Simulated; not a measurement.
# RbCaH3Mn3Cs, r2SCAN: a self-consistent calculation at fixed positions

Program: an electronic-structure code (development build), plane waves with its own PAW datasets. The cell is a stack of two films. It was generated, and needn't be a real material.

## Input

Lengths are in Å, energies in eV and positions fractional. Keys for the starting density, mixing and convergence are left out.

```yaml
crystal:
  lattice:
    - [4.470982, 0.070371, 0.025179]
    - [-0.070371, -4.465059, -0.034647]
    - [0.052822, 0.072684, 9.404121]
  atoms:
    - { symbol: Rb, position: [0.059291, 0.878606, 0.120796], spin: 0.0 }
    - { symbol: Ca, position: [0.569854, 0.400107, 0.37252], spin: 0.0 }
    - { symbol: H, position: [0.588503, 0.38255, 0.117039], spin: 0.0 }
    - { symbol: H, position: [0.557965, 0.900082, 0.371644], spin: 0.0 }
    - { symbol: H, position: [0.090007, 0.390668, 0.35799], spin: 0.0 }
    - { symbol: Mn, position: [0.521457, 0.273828, 0.82753], spin: 4.5 }
    - { symbol: Mn, position: [0.008587, 0.25374, 0.597357], spin: 4.5 }
    - { symbol: Mn, position: [0.984771, 0.776076, 0.838054], spin: 4.5 }
    - { symbol: Cs, position: [0.506527, 0.764103, 0.613279], spin: 0.0 }
kpoints:
  mp_grid: { grid: [4, 4, 2], shift: [0.5, 0.0, 0.0] }
magnetization:
  spin_polarized: true
scf:
  occupations: { method: fermi_dirac }
hamiltonian:
  pseudopotentials: { kind: paw }
  xc: r2scan
basis:
  ecutwfc: 500
```

## Result

- Free energy: -22539.6355 eV per cell, -2504.4039 eV per atom (its zero depends on the PAW datasets)
- Energy extrapolated to zero smearing: -22539.5809 eV per cell
- Valence electrons: 76
- k-points at the start of the run: 16
- Spin: collinear
- Total spin moment of the cell: about 13.3 μB

Electrons near each atom are the smooth valence density's integral over a sphere (radii in Å: Rb 1.40, Ca 1.40, H 0.66, Mn 1.40, Cs 1.40). The spheres may overlap, only waves up to 11 Å⁻¹ are summed, and the values aren't ionic charges. The spin moments are the program's own, from other spheres that don't overlap.

| Atom | Electrons | Spin moment, μB |
|---|---|---|
| Rb 1 | 7.49 | 0.03 |
| Ca 2 | 8.55 | 0.02 |
| H 3 | 0.60 | 0.02 |
| H 4 | 0.68 | 0.01 |
| H 5 | 0.64 | 0.03 |
| Mn 6 | 13.82 | 4.25 |
| Mn 7 | 13.95 | 3.92 |
| Mn 8 | 13.90 | 4.20 |
| Cs 9 | 6.89 | 0.03 |

Long-wave Fourier components of the smooth valence density, as its integral over the cell times exp(-iG·r), in electrons:

| h k l | d, Å | Re | Im |
|---|---|---|---|
| 0 0 1 | 9.403 | -4.55 | 23.9 |
| 0 0 2 | 4.701 | -7.92 | 6.52 |
| 1 0 0 | 4.469 | 5.23 | 3.71 |
| 0 1 0 | 4.463 | -1.85 | -8.07 |
| 0 1 -1 | 4.056 | 2.81 | 10.2 |
| 1 0 1 | 4.053 | 0.88 | 3.63 |
| 1 0 -1 | 4.019 | 3.38 | -6.34 |
| 0 1 1 | 4.008 | 9.90 | 14.0 |
| 0 1 -2 | 3.262 | 1.92 | 5.66 |
| 1 0 2 | 3.257 | -1.70 | -16.6 |
| 1 0 -2 | 3.222 | 10.5 | 13.5 |
| 0 1 2 | 3.212 | -1.24 | -8.62 |
| 1 -1 0 | 3.209 | 7.31 | -15.5 |
| 0 0 3 | 3.134 | -14.3 | 3.73 |

This state isn't known to be the ground state.
